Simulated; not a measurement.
# Co2Cr4NaRhRb2F6, a composed functional: a self-consistent calculation at fixed positions

Program: an electronic-structure code (development build), plane waves with its own PAW datasets. The cell is a stack of two films. It was generated, and needn't be a real material.

## Input

Lengths are in Å, energies in eV and positions fractional. Keys for the starting density, mixing and convergence are left out.

```yaml
crystal:
  lattice:
    - [6.0969, 0.029252, 0.002004]
    - [3.073783, 5.20464, 0.061205]
    - [0.003498, 0.121296, 10.446579]
  atoms:
    - { symbol: Co, position: [0.743847, 0.229683, 0.204349] }
    - { symbol: Co, position: [0.086829, 0.549152, 0.081621] }
    - { symbol: Cr, position: [0.242743, 0.713738, 0.378504] }
    - { symbol: Cr, position: [0.738942, 0.730451, 0.363906] }
    - { symbol: Cr, position: [0.241891, 0.202441, 0.360048] }
    - { symbol: Cr, position: [0.433882, 0.890202, 0.143021] }
    - { symbol: Na, position: [0.146935, 0.811509, 0.789256] }
    - { symbol: Rh, position: [0.443574, 0.148366, 0.537592] }
    - { symbol: Rb, position: [0.770287, 0.511102, 0.688314] }
    - { symbol: Rb, position: [0.416916, 0.167161, 0.918554] }
    - { symbol: F, position: [0.296724, 0.463963, 0.660728] }
    - { symbol: F, position: [0.756645, 0.983849, 0.659413] }
    - { symbol: F, position: [0.898313, 0.204294, 0.91657] }
    - { symbol: F, position: [0.465422, 0.643993, 0.900211] }
    - { symbol: F, position: [0.920316, 0.634044, 0.922143] }
    - { symbol: F, position: [0.240649, 0.997604, 0.678827] }
kpoints:
  mp_grid: { grid: [4, 4, 2], shift: [0.0, 0.0, 0.5] }
magnetization:
  spin_polarized: false
scf:
  occupations: { method: fermi_dirac }
  lower_state_search: "off"
hamiltonian:
  pseudopotentials: { kind: paw }
  xc: { exchange: { b88: 0.85, rpbe: 0.15 }, correlation: pbesol }
basis:
  ecutwfc: 420
```

## Result

- Free energy: -43170.5737 eV per cell, -2698.1609 eV per atom (its zero depends on the PAW datasets)
- Energy extrapolated to zero smearing: -43170.0084 eV per cell
- Valence electrons: 176
- k-points at the start of the run: 16
- Spin: not polarised

Electrons near each atom are the smooth valence density's integral over a sphere (radii in Å: Co 1.39, Cr 1.40, Na 1.40, Rh 1.40, Rb 1.40, F 0.96). The spheres may overlap, only waves up to 11 Å⁻¹ are summed, and the values aren't ionic charges.

| Atom | Electrons |
|---|---|
| Co 1 | 15.73 |
| Co 2 | 16.15 |
| Cr 3 | 12.61 |
| Cr 4 | 12.74 |
| Cr 5 | 13.24 |
| Cr 6 | 12.66 |
| Na 7 | 8.85 |
| Rh 8 | 16.11 |
| Rb 9 | 7.47 |
| Rb 10 | 7.49 |
| F 11 | 6.66 |
| F 12 | 6.67 |
| F 13 | 6.61 |
| F 14 | 6.65 |
| F 15 | 6.66 |
| F 16 | 6.67 |

Long-wave Fourier components of the smooth valence density, as its integral over the cell times exp(-iG·r), in electrons:

| h k l | d, Å | Re | Im |
|---|---|---|---|
| 0 0 1 | 10.444 | -1.91 | -11.4 |
| 1 1 0 | 5.279 | -18.5 | 7.15 |
| 1 0 0 | 5.235 | -8.42 | -18.0 |
| 0 0 2 | 5.222 | -7.59 | 1.75 |
| 0 1 0 | 5.189 | 4.43 | 2.73 |
| 1 1 1 | 4.735 | 6.83 | 3.25 |
| 1 0 -1 | 4.701 | 13.4 | 5.74 |
| 0 1 1 | 4.691 | -18.0 | 7.89 |
| 1 1 -1 | 4.688 | 14.6 | -13.2 |
| 1 0 1 | 4.659 | 22.2 | 11.1 |
| 0 1 -1 | 4.605 | -14.3 | 5.37 |
| 1 1 2 | 3.736 | -16.6 | 16.5 |
| 0 1 2 | 3.724 | -22.9 | -7.89 |
| 1 0 -2 | 3.718 | -9.79 | -17.8 |

This state isn't known to be the ground state.
